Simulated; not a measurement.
# Rb4F4, PBE: a self-consistent calculation at fixed positions

Program: an electronic-structure code (development build), plane waves with its own PAW datasets. The cell is strained, with displaced atoms. It was generated, and needn't be a real material.

## Input

Lengths are in Å, energies in eV and positions fractional. Keys for the starting density, mixing and convergence are left out.

```yaml
crystal:
  lattice:
    - [-5.618033, 0.149296, 0.048432]
    - [-0.048432, -0.069306, 5.356658]
    - [-2.982529, 5.552835, 2.633238]
  atoms:
    - { symbol: Rb, position: [0.001591, 0.000867, 0.038818] }
    - { symbol: Rb, position: [0.500659, 0.513193, 0.004126] }
    - { symbol: Rb, position: [0.224313, 0.764982, 0.475907] }
    - { symbol: Rb, position: [0.780492, 0.224201, 0.476784] }
    - { symbol: F, position: [0.284099, 0.277821, 0.497624] }
    - { symbol: F, position: [0.743776, 0.75594, 0.500479] }
    - { symbol: F, position: [0.01204, 0.533069, 0.007658] }
    - { symbol: F, position: [0.545059, 0.043881, 0.939138] }
kpoints:
  mp_grid: { grid: [4, 4, 3], shift: [0.5, 0.5, 0.0] }
magnetization:
  spin_polarized: false
scf:
  occupations: { method: fermi_dirac, width: 0.0823 }
  lower_state_search: "off"
hamiltonian:
  pseudopotentials: { kind: paw }
  xc: pbe
basis:
  ecutwfc: 420
```

## Result

- Free energy: -16312.0687 eV per cell, -2039.0086 eV per atom (its zero depends on the PAW datasets)
- Energy extrapolated to zero smearing: -16312.0687 eV per cell
- Valence electrons: 64
- k-points at the start of the run: 24
- Spin: not polarised

Electrons near each atom are the smooth valence density's integral over a sphere (radii in Å: Rb 1.40, F 0.96). The spheres may overlap, only waves up to 11 Å⁻¹ are summed, and the values aren't ionic charges.

| Atom | Electrons |
|---|---|
| Rb 1 | 7.52 |
| Rb 2 | 7.51 |
| Rb 3 | 7.50 |
| Rb 4 | 7.55 |
| F 5 | 6.69 |
| F 6 | 6.72 |
| F 7 | 6.70 |
| F 8 | 6.70 |

Long-wave Fourier components of the smooth valence density, as the integral over the cell of the density times exp(-iG·r), in electrons:

| h k l | d, Å | Re | Im |
|---|---|---|---|
| 0 0 1 | 5.505 | -0.56 | -1.73 |
| 1 0 1 | 5.112 | -0.97 | -3.42 |
| 1 0 0 | 4.894 | 0.84 | 1.45 |
| 0 1 0 | 4.866 | 0.64 | 0.15 |
| 0 1 1 | 4.767 | -0.76 | 1.18 |
| 1 1 1 | 3.910 | -0.06 | -3.03 |
| 1 -1 0 | 3.838 | 0.55 | 0.38 |
| 1 -1 1 | 3.234 | -5.07 | -2.90 |
| 1 1 2 | 3.216 | -5.11 | 3.01 |
| 1 1 0 | 3.161 | -3.56 | 6.49 |
| 1 0 2 | 3.151 | 0.35 | -4.95 |
| 1 -1 -1 | 3.069 | -5.52 | 0.85 |
| 0 1 -1 | 3.065 | -1.47 | -1.26 |
| 1 0 -1 | 2.998 | 1.11 | 4.27 |

This state isn't known to be the ground state.
